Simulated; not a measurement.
# P2Cs2Cl2, a composed functional: a self-consistent calculation at fixed positions

Program: an electronic-structure code (development build), plane waves with its own PAW datasets. The cell is a known structure type with other elements put in, at an estimated volume. It was generated, and needn't be a real material.

## Input

Lengths are in Å, energies in eV and positions fractional. Keys for the starting density, mixing and convergence are left out.

```yaml
crystal:
  lattice:
    - [4.472318, 0.0, 0.0]
    - [0.0, 4.472318, 0.0]
    - [0.0, 0.0, 9.129589]
  atoms:
    - { symbol: P, position: [0.0, 0.5, 0.15] }
    - { symbol: P, position: [0.5, 0.0, 0.85] }
    - { symbol: Cs, position: [0.0, 0.5, 0.655] }
    - { symbol: Cs, position: [0.5, 0.0, 0.345] }
    - { symbol: Cl, position: [0.0, 0.0, 0.0] }
    - { symbol: Cl, position: [0.5, 0.5, 0.0] }
kpoints:
  mp_grid: { grid: [4, 4, 2], shift: [0.0, 0.0, 0.0] }
magnetization:
  spin_polarized: false
scf:
  occupations: { method: methfessel_paxton, width: 0.0321 }
  lower_state_search: "off"
hamiltonian:
  pseudopotentials: { kind: paw }
  xc: { exchange: { b88: 0.6, pbe: 0.4 }, correlation: pbe }
basis:
  ecutwfc: 420
```

## Result

- Free energy: -15045.2693 eV per cell, -2507.5449 eV per atom (its zero depends on the PAW datasets)
- Energy extrapolated to zero smearing: -15045.2694 eV per cell
- Valence electrons: 42
- k-points at the start of the run: 12
- Spin: not polarised

Electrons near each atom are the smooth valence density's integral over a sphere (radii in Å: P 1.39, Cs 1.40, Cl 1.28). The spheres may overlap, only waves up to 11 Å⁻¹ are summed, and the values aren't ionic charges.

| Atom | Electrons |
|---|---|
| P 1 | 4.08 |
| P 2 | 4.08 |
| Cs 3 | 6.69 |
| Cs 4 | 6.69 |
| Cl 5 | 6.15 |
| Cl 6 | 6.15 |

Long-wave Fourier components of the smooth valence density, as its integral over the cell times exp(-iG·r), in electrons:

| h k l | d, Å | Re | Im |
|---|---|---|---|
| 0 0 1 | 9.130 | 9.64 | 0.00 |
| 0 0 2 | 4.565 | 4.16 | 0.00 |
| 0 1 1 | 4.016 | 0.00 | -3.10 |
| 0 1 -1 | 4.016 | 0.00 | 3.10 |
| 1 0 1 | 4.016 | 0.00 | 3.10 |
| 1 0 -1 | 4.016 | 0.00 | -3.10 |
| 0 1 2 | 3.195 | 0.00 | 9.88 |
| 0 1 -2 | 3.195 | 0.00 | -9.88 |
| 1 0 2 | 3.195 | 0.00 | -9.88 |
| 1 0 -2 | 3.195 | 0.00 | 9.88 |
| 1 1 0 | 3.162 | -3.02 | 0.00 |
| 1 -1 0 | 3.162 | -3.02 | 0.00 |
| 0 0 3 | 3.043 | 9.77 | 0.00 |
| 1 1 1 | 2.988 | 8.34 | 0.00 |

This state isn't known to be the ground state.
